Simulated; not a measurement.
# Sc2Au2Si2, a composed functional: a self-consistent calculation at fixed positions

Program: an electronic-structure code (development build), plane waves with its own PAW datasets. The cell is strained, with displaced atoms. It was generated, and needn't be a real material.

## Input

Lengths are in Å, energies in eV and positions fractional. Keys for the starting density, mixing and convergence are left out.

```yaml
crystal:
  lattice:
    - [4.214039, 0.095665, -0.097485]
    - [-2.024171, 3.597101, 0.064912]
    - [-0.157453, 0.030157, 6.65729]
  atoms:
    - { symbol: Sc, position: [0.989265, 0.003625, 0.507558] }
    - { symbol: Au, position: [0.671032, 0.299543, 0.224124] }
    - { symbol: Au, position: [0.65334, 0.40938, 0.794011] }
    - { symbol: Sc, position: [0.919703, 0.908781, 0.013426] }
    - { symbol: Si, position: [0.326353, 0.693404, 0.322284] }
    - { symbol: Si, position: [0.32907, 0.622998, 0.68231] }
kpoints:
  mp_grid: { grid: [5, 5, 3], shift: [0.0, 0.5, 0.0] }
magnetization:
  spin_polarized: false
scf:
  occupations: { method: fermi_dirac }
  lower_state_search: "off"
hamiltonian:
  pseudopotentials: { kind: paw }
  xc: { exchange: r2scan, correlation: pbe }
basis:
  ecutwfc: 500
```

## Result

- Free energy: -31884.3050 eV per cell, -5314.0508 eV per atom (its zero depends on the PAW datasets)
- Energy extrapolated to zero smearing: -31884.2908 eV per cell
- Valence electrons: 68
- k-points at the start of the run: 38
- Spin: not polarised

Electrons near each atom are the smooth valence density's integral over a sphere (radii in Å: Sc 1.40, Au 1.40, Si 1.40). The spheres may overlap, only waves up to 11 Å⁻¹ are summed, and the values aren't ionic charges.

| Atom | Electrons |
|---|---|
| Sc 1 | 9.74 |
| Au 2 | 18.24 |
| Au 3 | 18.40 |
| Sc 4 | 9.76 |
| Si 5 | 3.81 |
| Si 6 | 4.28 |

Long-wave Fourier components of the smooth valence density, as the integral over the cell of the density times exp(-iG·r), in electrons:

| h k l | d, Å | Re | Im |
|---|---|---|---|
| 0 0 1 | 6.652 | 4.72 | -0.73 |
| 1 0 0 | 3.718 | -2.18 | 24.3 |
| 0 1 0 | 3.642 | -3.99 | -13.6 |
| 1 -1 0 | 3.573 | 4.10 | -20.1 |
| 0 0 2 | 3.326 | -11.1 | 0.83 |
| 1 0 -1 | 3.296 | -4.56 | 9.82 |
| 0 1 1 | 3.209 | -8.72 | -7.86 |
| 1 -1 -1 | 3.209 | -3.47 | -16.1 |
| 1 0 1 | 3.196 | -1.95 | 7.15 |
| 0 1 -1 | 3.180 | 0.68 | 5.97 |
| 1 -1 1 | 3.090 | 1.95 | 2.26 |
| 1 0 -2 | 2.525 | 20.4 | -8.68 |
| 1 -1 -2 | 2.491 | 13.7 | 13.5 |
| 0 1 2 | 2.469 | 19.5 | 10.7 |

This state isn't known to be the ground state.
